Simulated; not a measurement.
# Rh3In3Tm3, PBE: a self-consistent calculation at fixed positions

Program: an electronic-structure code (development build), plane waves with its own PAW datasets. The cell matches entry 1534754 of the Crystallography Open Database, at 1.022 times its volume per atom.

## Input

Lengths are in Å, energies in eV and positions fractional. Keys for the starting density, mixing and convergence are left out.

```yaml
crystal:
  lattice:
    - [3.762495, 6.51683, 0.0]
    - [-3.762495, 6.51683, 0.0]
    - [0.0, 0.0, 3.831836]
  atoms:
    - { symbol: Rh, position: [0.0, 0.0, 0.5] }
    - { symbol: In, position: [0.74116, 0.25884, 0.0] }
    - { symbol: In, position: [0.25884, 0.0, 0.0] }
    - { symbol: In, position: [0.0, 0.74116, 0.0] }
    - { symbol: Tm, position: [0.40473, 0.59527, 0.5] }
    - { symbol: Tm, position: [0.59527, 0.0, 0.5] }
    - { symbol: Tm, position: [0.0, 0.40473, 0.5] }
    - { symbol: Rh, position: [0.3333, 0.3334, 0.0] }
    - { symbol: Rh, position: [0.6667, 0.6666, 0.0] }
kpoints:
  mp_grid: { grid: [3, 3, 5], shift: [0.0, 0.0, 0.0] }
magnetization:
  spin_polarized: false
scf:
  occupations: { method: fermi_dirac }
  lower_state_search: "off"
hamiltonian:
  pseudopotentials: { kind: paw }
  xc: pbe
basis:
  ecutwfc: 420
```

## Result

- Free energy: -74742.1270 eV per cell, -8304.6808 eV per atom (its zero depends on the PAW datasets)
- Energy extrapolated to zero smearing: -74741.5429 eV per cell
- Valence electrons: 159
- k-points at the start of the run: 12
- Spin: not polarised

Electrons near each atom are the smooth valence density's integral over a sphere (radii in Å: Rh 1.40, In 1.40, Tm 1.40). The spheres may overlap, only waves up to 11 Å⁻¹ are summed, and the values aren't ionic charges.

| Atom | Electrons |
|---|---|
| Rh 1 | 16.40 |
| In 2 | 11.64 |
| In 3 | 11.64 |
| In 4 | 11.64 |
| Tm 5 | 20.92 |
| Tm 6 | 20.92 |
| Tm 7 | 20.92 |
| Rh 8 | 16.24 |
| Rh 9 | 16.24 |

Long-wave Fourier components of the smooth valence density, as its integral over the cell times exp(-iG·r), in electrons:

| h k l | d, Å | Re | Im |
|---|---|---|---|
| 0 1 0 | 6.517 | -3.51 | 0.00 |
| 1 0 0 | 6.517 | -3.50 | 0.00 |
| 1 1 0 | 6.517 | -3.50 | 0.00 |
| 0 0 1 | 3.832 | -13.4 | 0.00 |
| 1 -1 0 | 3.763 | 5.22 | 17.4 |
| 1 2 0 | 3.763 | 5.22 | 17.4 |
| 2 1 0 | 3.763 | 5.22 | -17.4 |
| 0 1 1 | 3.303 | -5.13 | 0.00 |
| 0 1 -1 | 3.303 | -5.13 | 0.00 |
| 1 0 1 | 3.303 | -5.12 | 0.00 |
| 1 0 -1 | 3.303 | -5.12 | 0.00 |
| 1 1 1 | 3.303 | -5.12 | 0.00 |
| 1 1 -1 | 3.303 | -5.12 | 0.00 |
| 0 2 0 | 3.258 | 20.6 | 0.00 |

This state isn't known to be the ground state.
